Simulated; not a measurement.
# Br4Be2, PBE: a self-consistent calculation at fixed positions

Program: an electronic-structure code (development build), plane waves with its own PAW datasets. The cell is strained, with displaced atoms. It was generated, and needn't be a real material.

## Input

Lengths are in Å, energies in eV and positions fractional. Keys for the starting density, mixing and convergence are left out.

```yaml
crystal:
  lattice:
    - [-0.003816, 0.051683, 5.617711]
    - [5.667956, -0.06082, -0.003834]
    - [2.779068, 5.219437, -2.762264]
  atoms:
    - { symbol: Br, position: [0.115501, 0.093091, 0.234046] }
    - { symbol: Br, position: [0.886693, 0.901492, 0.765638] }
    - { symbol: Br, position: [0.389748, 0.317346, 0.773108] }
    - { symbol: Br, position: [0.614663, 0.653203, 0.24028] }
    - { symbol: Be, position: [0.24418, 0.997457, 0.005376] }
    - { symbol: Be, position: [0.750906, 0.98998, 0.012499] }
kpoints:
  mp_grid: { grid: [4, 4, 4], shift: [0.5, 0.5, 0.0] }
magnetization:
  spin_polarized: false
scf:
  occupations: { method: fermi_dirac, width: 0.0752 }
  lower_state_search: "off"
hamiltonian:
  pseudopotentials: { kind: paw }
  xc: pbe
basis:
  ecutwfc: 420
```

## Result

- Free energy: -11324.3443 eV per cell, -1887.3907 eV per atom (its zero depends on the PAW datasets)
- Energy extrapolated to zero smearing: -11324.3443 eV per cell
- Valence electrons: 32
- k-points at the start of the run: 32
- Spin: not polarised

Electrons near each atom are the smooth valence density's integral over a sphere (radii in Å: Br 1.40, Be 1.31). The spheres may overlap, only waves up to 11 Å⁻¹ are summed, and the values aren't ionic charges.

| Atom | Electrons |
|---|---|
| Br 1 | 6.17 |
| Br 2 | 6.14 |
| Br 3 | 6.14 |
| Br 4 | 6.12 |
| Be 5 | 2.08 |
| Be 6 | 2.03 |

Long-wave Fourier components of the smooth valence density, as its integral over the cell times exp(-iG·r), in electrons:

| h k l | d, Å | Re | Im |
|---|---|---|---|
| 0 0 1 | 5.274 | 4.63 | -0.16 |
| 0 1 0 | 5.037 | 5.70 | -0.21 |
| 1 0 0 | 4.996 | -0.04 | 0.07 |
| 0 1 1 | 4.948 | 5.64 | 0.31 |
| 1 0 -1 | 4.920 | 0.05 | -0.28 |
| 1 -1 -1 | 3.991 | -0.19 | 0.09 |
| 1 1 0 | 3.987 | 0.49 | -0.12 |
| 1 -1 0 | 3.227 | 12.5 | -0.82 |
| 1 1 -1 | 3.184 | 12.3 | 0.78 |
| 1 1 1 | 3.177 | -12.2 | -0.29 |
| 1 -1 -2 | 3.140 | -12.0 | 0.29 |
| 0 1 -1 | 3.017 | -0.70 | -0.59 |
| 1 0 1 | 3.005 | -0.03 | -0.17 |
| 0 1 2 | 2.959 | -0.69 | -0.15 |

This state isn't known to be the ground state.
